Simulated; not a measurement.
# Na2FeF6Li, PBE: a self-consistent calculation at fixed positions

Program: an electronic-structure code (development build), plane waves with its own PAW datasets. The cell is a known structure type with other elements put in, at an estimated volume. It was generated, and needn't be a real material.

## Input

Lengths are in Å, energies in eV and positions fractional. Keys for the starting density, mixing and convergence are left out.

```yaml
crystal:
  lattice:
    - [0.0, 3.80616662, 3.80616662]
    - [3.80616662, 0.0, 3.80616662]
    - [3.80616662, 3.80616662, 0.0]
  atoms:
    - { symbol: Na, position: [0.25, 0.25, 0.25], spin: 0.0 }
    - { symbol: Na, position: [0.75, 0.75, 0.75], spin: 0.0 }
    - { symbol: Fe, position: [0.0, 0.0, 0.0], spin: 4.0 }
    - { symbol: F, position: [0.7769, 0.2231, 0.2231], spin: 0.0 }
    - { symbol: F, position: [0.2231, 0.7769, 0.2231], spin: 0.0 }
    - { symbol: F, position: [0.2231, 0.7769, 0.7769], spin: 0.0 }
    - { symbol: F, position: [0.7769, 0.2231, 0.7769], spin: 0.0 }
    - { symbol: F, position: [0.2231, 0.2231, 0.7769], spin: 0.0 }
    - { symbol: F, position: [0.7769, 0.7769, 0.2231], spin: 0.0 }
    - { symbol: Li, position: [0.5, 0.5, 0.5], spin: 0.0 }
kpoints:
  mp_grid: { grid: [4, 4, 4], shift: [0.0, 0.0, 0.0] }
magnetization:
  spin_polarized: true
scf:
  occupations: { method: fermi_dirac }
hamiltonian:
  pseudopotentials: { kind: paw }
  xc: pbe
total_charge: 1
basis:
  ecutwfc: 420
```

## Result

- Free energy: -12520.1306 eV per cell, -1252.0131 eV per atom (its zero depends on the PAW datasets)
- Energy extrapolated to zero smearing: -12520.0437 eV per cell
- Valence electrons: 78
- k-points at the start of the run: 8
- Spin: collinear
- Total spin moment of the cell: about 2.0 μB

Electrons near each atom are the smooth valence density's integral over a sphere (radii in Å: Na 1.40, Fe 1.40, F 0.96, Li 1.40). The spheres may overlap, only waves up to 11 Å⁻¹ are summed, and the values aren't ionic charges. The spin moments are the program's own, from other spheres that don't overlap.

| Atom | Electrons | Spin moment, μB |
|---|---|---|
| Na 1 | 8.15 | 0.00 |
| Na 2 | 8.15 | 0.00 |
| Fe 3 | 19.89 | 1.48 |
| F 4 | 6.77 | 0.04 |
| F 5 | 6.77 | 0.04 |
| F 6 | 6.77 | 0.04 |
| F 7 | 6.77 | 0.04 |
| F 8 | 6.77 | 0.04 |
| F 9 | 6.77 | 0.04 |
| Li 10 | 2.92 | 0.00 |

Long-wave Fourier components of the smooth valence density, as its integral over the cell times exp(-iG·r), in electrons:

| h k l | d, Å | Re | Im |
|---|---|---|---|
| 0 0 1 | 4.395 | 17.2 | 0.00 |
| 0 1 0 | 4.395 | 17.2 | 0.00 |
| 1 0 0 | 4.395 | 17.2 | 0.00 |
| 1 1 1 | 4.395 | 17.2 | 0.00 |
| 0 1 1 | 3.806 | 12.8 | 0.00 |
| 1 0 1 | 3.806 | 12.8 | 0.00 |
| 1 1 0 | 3.806 | 12.8 | 0.00 |
| 1 2 1 | 2.691 | 15.7 | 0.00 |
| 2 1 1 | 2.691 | 15.7 | 0.00 |
| 0 1 -1 | 2.691 | 15.7 | 0.00 |
| 1 0 -1 | 2.691 | 15.7 | 0.00 |
| 1 1 2 | 2.691 | 15.7 | 0.00 |
| 1 -1 0 | 2.691 | 15.7 | 0.00 |
| 1 2 0 | 2.295 | 6.39 | 0.00 |

This state isn't known to be the ground state.
